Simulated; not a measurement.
# In2Ru2Sc3Tb, r2SCAN: a self-consistent calculation at fixed positions

Program: an electronic-structure code (development build), plane waves with its own PAW datasets. The cell is a crystal's, with a point defect. It was generated, and needn't be a real material.

## Input

Lengths are in Å, energies in eV and positions fractional. Keys for the starting density, mixing and convergence are left out.

```yaml
crystal:
  lattice:
    - [6.664505, -0.008942, -0.006824]
    - [-0.004471, 3.323047, -0.000401]
    - [-0.007286, -0.000856, 7.085473]
  atoms:
    - { symbol: In, position: [0.002117, 0.023676, 0.497219] }
    - { symbol: In, position: [0.509725, 0.010925, 0.492636] }
    - { symbol: Ru, position: [0.002612, 0.992805, 0.020973] }
    - { symbol: Ru, position: [0.48579, 0.989525, 0.991636] }
    - { symbol: Sc, position: [0.261555, 0.484272, 0.220974] }
    - { symbol: Sc, position: [0.763192, 0.502506, 0.204243] }
    - { symbol: Sc, position: [0.254351, 0.493812, 0.783067] }
    - { symbol: Tb, position: [0.770579, 0.522579, 0.770048] }
kpoints:
  mp_grid: { grid: [3, 5, 3], shift: [0.5, 0.5, 0.5] }
magnetization:
  spin_polarized: false
scf:
  occupations: { method: gaussian, width: 0.0251 }
  lower_state_search: standard
hamiltonian:
  pseudopotentials: { kind: paw }
  xc: r2scan
basis:
  ecutwfc: 500
```

## Result

- Free energy: -39382.4033 eV per cell, -4922.8004 eV per atom (its zero depends on the PAW datasets)
- Energy extrapolated to zero smearing: -39382.4027 eV per cell
- Valence electrons: 110
- k-points at the start of the run: 23
- Spin: not polarised

Electrons near each atom are the smooth valence density's integral over a sphere (radii in Å: In 1.40, Ru 1.40, Sc 1.40, Tb 1.40). The spheres may overlap, only waves up to 11 Å⁻¹ are summed, and the values aren't ionic charges.

| Atom | Electrons |
|---|---|
| In 1 | 11.66 |
| In 2 | 11.62 |
| Ru 3 | 15.22 |
| Ru 4 | 15.16 |
| Sc 5 | 9.65 |
| Sc 6 | 9.67 |
| Sc 7 | 9.62 |
| Tb 8 | 17.02 |

Long-wave Fourier components of the smooth valence density, as its integral over the cell times exp(-iG·r), in electrons:

| h k l | d, Å | Re | Im |
|---|---|---|---|
| 0 0 1 | 7.085 | 14.5 | 5.64 |
| 1 0 0 | 6.665 | 2.08 | 6.11 |
| 1 0 -1 | 4.859 | 6.99 | -0.41 |
| 1 0 1 | 4.849 | -6.57 | -1.36 |
| 0 0 2 | 3.543 | 7.18 | -1.03 |
| 2 0 0 | 3.332 | 5.12 | 6.08 |
| 0 1 0 | 3.323 | 4.80 | 0.32 |
| 1 0 -2 | 3.131 | -2.50 | -1.57 |
| 1 0 2 | 3.126 | -0.61 | -9.54 |
| 2 0 -1 | 3.018 | -0.11 | 9.96 |
| 2 0 1 | 3.013 | -3.25 | -2.94 |
| 0 1 -1 | 3.009 | 0.46 | 9.38 |
| 0 1 1 | 3.008 | -3.38 | -3.76 |
| 1 -1 0 | 2.977 | 1.14 | -5.19 |

This state isn't known to be the ground state.
